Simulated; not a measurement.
# Li4Be2Si2O8, PBE: a self-consistent calculation at fixed positions

Program: an electronic-structure code (development build), plane waves with its own PAW datasets. The cell is a slab in vacuum. It was generated, and needn't be a real material.

## Input

Lengths are in Å, energies in eV and positions fractional. Keys for the starting density, mixing and convergence are left out.

```yaml
crystal:
  lattice:
    - [4.60282, 0.0, 0.0]
    - [-0.264595, -8.206483, 0.0]
    - [0.0, 0.0, 20.3125775]
  atoms:
    - { symbol: Li, position: [0.006923, 0.470398, 0.44634691] }
    - { symbol: Li, position: [0.466771, 0.883233, 0.48198153] }
    - { symbol: Li, position: [0.510095, 0.499872, 0.51626104] }
    - { symbol: Li, position: [0.968069, 0.052927, 0.48814587] }
    - { symbol: Be, position: [0.523724, 0.216313, 0.41845994] }
    - { symbol: Be, position: [0.001196, 0.368663, 0.58154006] }
    - { symbol: Si, position: [0.000684, 0.733636, 0.53104582] }
    - { symbol: Si, position: [0.491842, 0.162615, 0.56345676] }
    - { symbol: O, position: [0.340969, 0.761452, 0.53962551] }
    - { symbol: O, position: [0.840171, 0.195893, 0.57215055] }
    - { symbol: O, position: [0.441209, 0.396652, 0.43235342] }
    - { symbol: O, position: [0.917242, 0.831893, 0.46590239] }
    - { symbol: O, position: [0.389348, 0.079629, 0.48085017] }
    - { symbol: O, position: [0.875588, 0.499412, 0.51818591] }
    - { symbol: O, position: [0.825773, 0.175328, 0.42163398] }
    - { symbol: O, position: [0.320804, 0.343748, 0.56337748] }
kpoints:
  mp_grid: { grid: [4, 3, 1], shift: [0.0, 0.0, 0.0] }
magnetization:
  spin_polarized: false
scf:
  occupations: { method: fermi_dirac }
  lower_state_search: "off"
hamiltonian:
  pseudopotentials: { kind: paw }
  xc: pbe
efield:
  axis: 3
  dipole_correction: true
  amplitude: 0.207
basis:
  ecutwfc: 420
```

## Result

- Free energy: -6820.7393 eV per cell, -426.2962 eV per atom (its zero depends on the PAW datasets)
- Energy extrapolated to zero smearing: -6820.5923 eV per cell
- Valence electrons: 72
- k-points at the start of the run: 7
- Spin: not polarised

Electrons near each atom are the smooth valence density's integral over a sphere (radii in Å: Li 1.40, Be 1.31, Si 1.40, O 0.95). The spheres may overlap, only waves up to 11 Å⁻¹ are summed, and the values aren't ionic charges.

| Atom | Electrons |
|---|---|
| Li 1 | 3.87 |
| Li 2 | 4.93 |
| Li 3 | 4.51 |
| Li 4 | 3.94 |
| Be 5 | 4.27 |
| Be 6 | 3.67 |
| Si 7 | 5.44 |
| Si 8 | 5.00 |
| O 9 | 5.80 |
| O 10 | 5.84 |
| O 11 | 5.59 |
| O 12 | 5.75 |
| O 13 | 5.72 |
| O 14 | 5.72 |
| O 15 | 5.63 |
| O 16 | 5.84 |

Long-wave Fourier components of the smooth valence density, as its integral over the cell times exp(-iG·r), in electrons:

| h k l | d, Å | Re | Im |
|---|---|---|---|
| 0 0 1 | 20.313 | -67.4 | 0.66 |
| 0 0 2 | 10.156 | 54.9 | -1.17 |
| 0 1 0 | 8.207 | -0.81 | -13.0 |
| 0 1 1 | 7.609 | 0.48 | 9.39 |
| 0 1 -1 | 7.609 | 0.86 | 12.1 |
| 0 0 3 | 6.771 | -37.7 | 1.45 |
| 0 1 2 | 6.383 | 0.10 | -2.11 |
| 0 1 -2 | 6.383 | -0.57 | -7.57 |
| 0 1 3 | 5.223 | -0.90 | -6.94 |
| 0 1 -3 | 5.223 | -0.10 | 1.32 |
| 0 0 4 | 5.078 | 20.0 | -1.48 |
| 1 0 0 | 4.600 | -0.71 | 1.07 |
| 1 0 1 | 4.487 | 3.03 | -0.64 |
| 1 0 -1 | 4.487 | -1.78 | -0.66 |

This state isn't known to be the ground state.
